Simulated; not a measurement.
# SbNiCa, PBE with spin-orbit coupling: a self-consistent calculation at fixed positions

Program: an electronic-structure code (development build), plane waves with its own PAW datasets. The cell is a known structure type with other elements put in, then strained and with its atoms displaced. It was generated, and needn't be a real material.

## Input

Lengths are in Å, energies in eV and positions fractional. Keys for the starting density, mixing and convergence are left out.

```yaml
crystal:
  lattice:
    - [0.026795, 3.20233, 3.203355]
    - [3.251431, 0.001692, 3.228458]
    - [3.234808, 3.210811, 0.018314]
  atoms:
    - { symbol: Sb, position: [0.986628, 0.086121, 0.951583] }
    - { symbol: Ni, position: [0.174551, 0.25236, 0.346386] }
    - { symbol: Ca, position: [0.439991, 0.520424, 0.473657] }
kpoints:
  mp_grid: { grid: [5, 5, 5], shift: [0.0, 0.5, 0.5] }
magnetization:
  noncollinear: true
  spin_orbit: true
scf:
  occupations: { method: fermi_dirac }
hamiltonian:
  pseudopotentials: { kind: paw_fr }
  xc: pbe
basis:
  ecutwfc: 420
```

## Result

- Free energy: -14144.5261 eV per cell, -4714.8420 eV per atom (its zero depends on the PAW datasets)
- Energy extrapolated to zero smearing: -14144.4897 eV per cell
- Valence electrons: 43
- k-points at the start of the run: 63
- Spin: spinor wavefunctions, with every site's spin moment under 0.01 μB

Electrons near each atom are the smooth valence density's integral over a sphere (radii in Å: Sb 1.40, Ni 1.38, Ca 1.40). The spheres may overlap, only waves up to 11 Å⁻¹ are summed, and the values aren't ionic charges.

| Atom | Electrons |
|---|---|
| Sb 1 | 13.32 |
| Ni 2 | 17.75 |
| Ca 3 | 8.68 |

Long-wave Fourier components of the smooth valence density, as its integral over the cell times exp(-iG·r), in electrons:

| h k l | d, Å | Re | Im |
|---|---|---|---|
| 1 1 1 | 3.729 | 6.49 | 10.5 |
| 0 1 0 | 3.727 | 2.17 | -19.5 |
| 0 0 1 | 3.701 | -5.16 | -10.2 |
| 1 0 0 | 3.688 | 11.0 | -14.8 |
| 0 1 1 | 3.229 | 3.67 | 6.25 |
| 1 1 0 | 3.207 | 1.54 | -8.94 |
| 1 0 1 | 3.206 | -0.18 | 8.49 |
| 1 2 1 | 2.291 | 20.8 | -5.04 |
| 1 1 2 | 2.279 | 18.6 | -4.60 |
| 1 -1 0 | 2.272 | 19.4 | 11.5 |
| 0 1 -1 | 2.269 | 18.1 | 0.20 |
| 2 1 1 | 2.265 | 20.6 | 6.22 |
| 1 0 -1 | 2.260 | 16.1 | 9.61 |
| 1 2 2 | 1.953 | -5.06 | -11.0 |

This state isn't known to be the ground state.
